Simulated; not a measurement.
# Si4Ir4Er4, PBE: a self-consistent calculation at fixed positions

Program: an electronic-structure code (development build), plane waves with its own PAW datasets. The cell is strained, with displaced atoms. It was generated, and needn't be a real material.

## Input

Lengths are in Å, energies in eV and positions fractional. Keys for the starting density, mixing and convergence are left out.

```yaml
crystal:
  lattice:
    - [6.526802, -0.028615, 0.111103]
    - [-0.017672, 4.105326, -0.02306]
    - [0.12281, -0.041272, 7.308124]
  atoms:
    - { symbol: Si, position: [0.264857, 0.262166, 0.368724] }
    - { symbol: Si, position: [0.235574, 0.750095, 0.87198] }
    - { symbol: Si, position: [0.760659, 0.254381, 0.131189] }
    - { symbol: Si, position: [0.749321, 0.763425, 0.628859] }
    - { symbol: Ir, position: [0.159117, 0.247017, 0.064523] }
    - { symbol: Ir, position: [0.329078, 0.753603, 0.581465] }
    - { symbol: Ir, position: [0.659921, 0.25982, 0.428892] }
    - { symbol: Ir, position: [0.843423, 0.733668, 0.91855] }
    - { symbol: Er, position: [0.012652, 0.260763, 0.689161] }
    - { symbol: Er, position: [0.494102, 0.737432, 0.185065] }
    - { symbol: Er, position: [0.514368, 0.25706, 0.818553] }
    - { symbol: Er, position: [0.990091, 0.738907, 0.309465] }
kpoints:
  mp_grid: { grid: [3, 5, 3], shift: [0.5, 0.5, 0.5] }
magnetization:
  spin_polarized: false
scf:
  occupations: { method: fermi_dirac }
  lower_state_search: "off"
hamiltonian:
  pseudopotentials: { kind: paw }
  xc: pbe
basis:
  ecutwfc: 420
```

## Result

- Free energy: -98636.9854 eV per cell, -8219.7488 eV per atom (its zero depends on the PAW datasets)
- Energy extrapolated to zero smearing: -98635.9565 eV per cell
- Valence electrons: 172
- k-points at the start of the run: 23
- Spin: not polarised

Electrons near each atom are the smooth valence density's integral over a sphere (radii in Å: Si 1.40, Ir 1.40, Er 1.40). The spheres may overlap, only waves up to 11 Å⁻¹ are summed, and the values aren't ionic charges.

| Atom | Electrons |
|---|---|
| Si 1 | 3.81 |
| Si 2 | 4.13 |
| Si 3 | 3.95 |
| Si 4 | 3.95 |
| Ir 5 | 16.21 |
| Ir 6 | 16.21 |
| Ir 7 | 16.20 |
| Ir 8 | 16.27 |
| Er 9 | 20.36 |
| Er 10 | 20.31 |
| Er 11 | 20.30 |
| Er 12 | 20.30 |

Long-wave Fourier components of the smooth valence density, as its integral over the cell times exp(-iG·r), in electrons:

| h k l | d, Å | Re | Im |
|---|---|---|---|
| 0 0 1 | 7.305 | 1.81 | 2.05 |
| 1 0 0 | 6.524 | 1.41 | 0.07 |
| 1 0 1 | 4.949 | -1.16 | 1.05 |
| 1 0 -1 | 4.786 | -3.35 | -1.24 |
| 0 1 0 | 4.105 | -6.11 | -0.10 |
| 0 0 2 | 3.652 | -18.4 | 0.93 |
| 0 1 -1 | 3.596 | -34.0 | -1.07 |
| 0 1 1 | 3.562 | 33.1 | 0.07 |
| 1 -1 0 | 3.488 | -0.86 | -2.74 |
| 1 1 0 | 3.461 | -0.11 | -0.80 |
| 2 0 0 | 3.262 | 36.0 | -2.55 |
| 1 0 2 | 3.234 | -27.9 | -1.09 |
| 1 -1 1 | 3.181 | 27.6 | -1.34 |
| 1 0 -2 | 3.142 | 25.6 | -1.19 |

This state isn't known to be the ground state.
